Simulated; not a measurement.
# SbSi2, HSE06: a self-consistent calculation at fixed positions

Program: an electronic-structure code (development build), plane waves with its own PAW datasets. The cell is a known structure type with other elements put in, at an estimated volume. It was generated, and needn't be a real material.

## Input

Lengths are in Å, energies in eV and positions fractional. Keys for the starting density, mixing and convergence are left out.

```yaml
crystal:
  lattice:
    - [2.009219, 3.480068, 0.0]
    - [-2.009219, 3.480068, 0.0]
    - [0.0, 0.0, 4.478593]
  atoms:
    - { symbol: Sb, position: [0.0, 0.0, 0.0] }
    - { symbol: Si, position: [0.3333, 0.3334, 0.5] }
    - { symbol: Si, position: [0.6666, 0.6667, 0.5] }
kpoints:
  mp_grid: { grid: [3, 3, 3], shift: [0, 0, 0] }
magnetization:
  spin_polarized: false
scf:
  occupations: { method: cold, width: 0.1695 }
hamiltonian:
  pseudopotentials: { kind: paw }
  xc: hse06
basis:
  ecutwfc: 420
```

## Result

The hybrid ran on the mesh above. Its free energy and density were then corrected to a 5×5×4 mesh, by adding the change that a PBE run showed between the two meshes.

- Free energy: -7759.4018 eV per cell, -2586.4673 eV per atom (its zero depends on the PAW datasets)
- Valence electrons: 23
- k-points at the start of the run: 8
- Spin: not polarised

Electrons near each atom are the smooth valence density's integral over a sphere (radii in Å: Sb 1.40, Si 1.40). The spheres may overlap, only waves up to 11 Å⁻¹ are summed, and the values aren't ionic charges.

| Atom | Electrons |
|---|---|
| Sb 1 | 12.92 |
| Si 2 | 3.43 |
| Si 3 | 3.43 |

Long-wave Fourier components of the smooth valence density, as its integral over the cell times exp(-iG·r), in electrons:

| h k l | d, Å | Re | Im |
|---|---|---|---|
| 0 0 1 | 4.479 | 7.04 | 0.00 |
| 0 1 0 | 3.480 | 8.39 | 0.00 |
| 1 0 0 | 3.480 | 8.39 | 0.00 |
| 1 1 0 | 3.480 | 8.39 | 0.00 |
| 0 1 1 | 2.748 | 8.93 | 0.00 |
| 0 1 -1 | 2.748 | 8.93 | 0.00 |
| 1 0 1 | 2.748 | 8.93 | 0.00 |
| 1 0 -1 | 2.748 | 8.93 | 0.00 |
| 1 1 1 | 2.748 | 8.92 | 0.00 |
| 1 1 -1 | 2.748 | 8.92 | 0.00 |
| 0 0 2 | 2.239 | 7.31 | 0.00 |
| 1 -1 0 | 2.009 | 5.75 | 0.00 |
| 1 2 0 | 2.009 | 5.74 | 0.00 |
| 2 1 0 | 2.009 | 5.74 | 0.00 |

This state isn't known to be the ground state.
